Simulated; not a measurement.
# S4AgAl2, a composed functional: a self-consistent calculation at fixed positions

Program: an electronic-structure code (development build), plane waves with its own PAW datasets. The cell is a known structure type with other elements put in, at an estimated volume. It was generated, and needn't be a real material.

## Input

Lengths are in Å, energies in eV and positions fractional. Keys for the starting density, mixing and convergence are left out.

```yaml
crystal:
  lattice:
    - [0.0, 5.539983, 0.0]
    - [5.539983, 0.0, 0.0]
    - [2.769992, 2.769992, -5.137727]
  atoms:
    - { symbol: S, position: [0.37, 0.38, 0.74] }
    - { symbol: S, position: [0.62, 0.11, 0.26] }
    - { symbol: S, position: [0.89, 0.88, 0.74] }
    - { symbol: S, position: [0.12, 0.63, 0.26] }
    - { symbol: Ag, position: [0.5, 0.5, 0.0] }
    - { symbol: Al, position: [0.75, 0.25, 0.5] }
    - { symbol: Al, position: [0.0, 0.0, 0.0] }
kpoints:
  mp_grid: { grid: [4, 4, 4], shift: [0.0, 0.0, 0.0] }
magnetization:
  spin_polarized: false
scf:
  occupations: { method: fermi_dirac }
  lower_state_search: "off"
hamiltonian:
  pseudopotentials: { kind: paw }
  xc:
    exchange: { pbe: { weight: 1.0, kappa: 0.941, mu: 0.1116 } }
    correlation: pbesol
basis:
  ecutwfc: 420
```

## Result

- Free energy: -12093.3908 eV per cell, -1727.6273 eV per atom (its zero depends on the PAW datasets)
- Energy extrapolated to zero smearing: -12093.3025 eV per cell
- Valence electrons: 49
- k-points at the start of the run: 14
- Spin: not polarised

Electrons near each atom are the smooth valence density's integral over a sphere (radii in Å: S 1.32, Ag 1.40, Al 1.40). The spheres may overlap, only waves up to 11 Å⁻¹ are summed, and the values aren't ionic charges.

| Atom | Electrons |
|---|---|
| S 1 | 5.35 |
| S 2 | 5.35 |
| S 3 | 5.35 |
| S 4 | 5.35 |
| Ag 5 | 18.24 |
| Al 6 | 2.20 |
| Al 7 | 2.22 |

Long-wave Fourier components of the smooth valence density, as its integral over the cell times exp(-iG·r), in electrons:

| h k l | d, Å | Re | Im |
|---|---|---|---|
| 0 0 1 | 5.138 | 15.1 | 0.00 |
| 0 1 0 | 4.876 | -14.1 | -1.03 |
| 0 1 1 | 4.876 | -14.1 | 1.03 |
| 1 0 0 | 4.876 | -14.1 | 1.03 |
| 1 0 1 | 4.876 | -14.1 | -1.03 |
| 1 1 1 | 3.917 | 14.6 | 0.00 |
| 1 -1 0 | 3.917 | 14.6 | 0.00 |
| 1 1 0 | 3.115 | 13.9 | 11.1 |
| 1 -1 1 | 3.115 | 13.9 | 11.1 |
| 1 -1 -1 | 3.115 | 13.9 | -11.1 |
| 1 1 2 | 3.115 | 13.9 | -11.1 |
| 0 1 2 | 2.913 | -12.2 | -0.47 |
| 0 1 -1 | 2.913 | -12.2 | 0.47 |
| 1 0 2 | 2.913 | -12.2 | 0.47 |

This state isn't known to be the ground state.
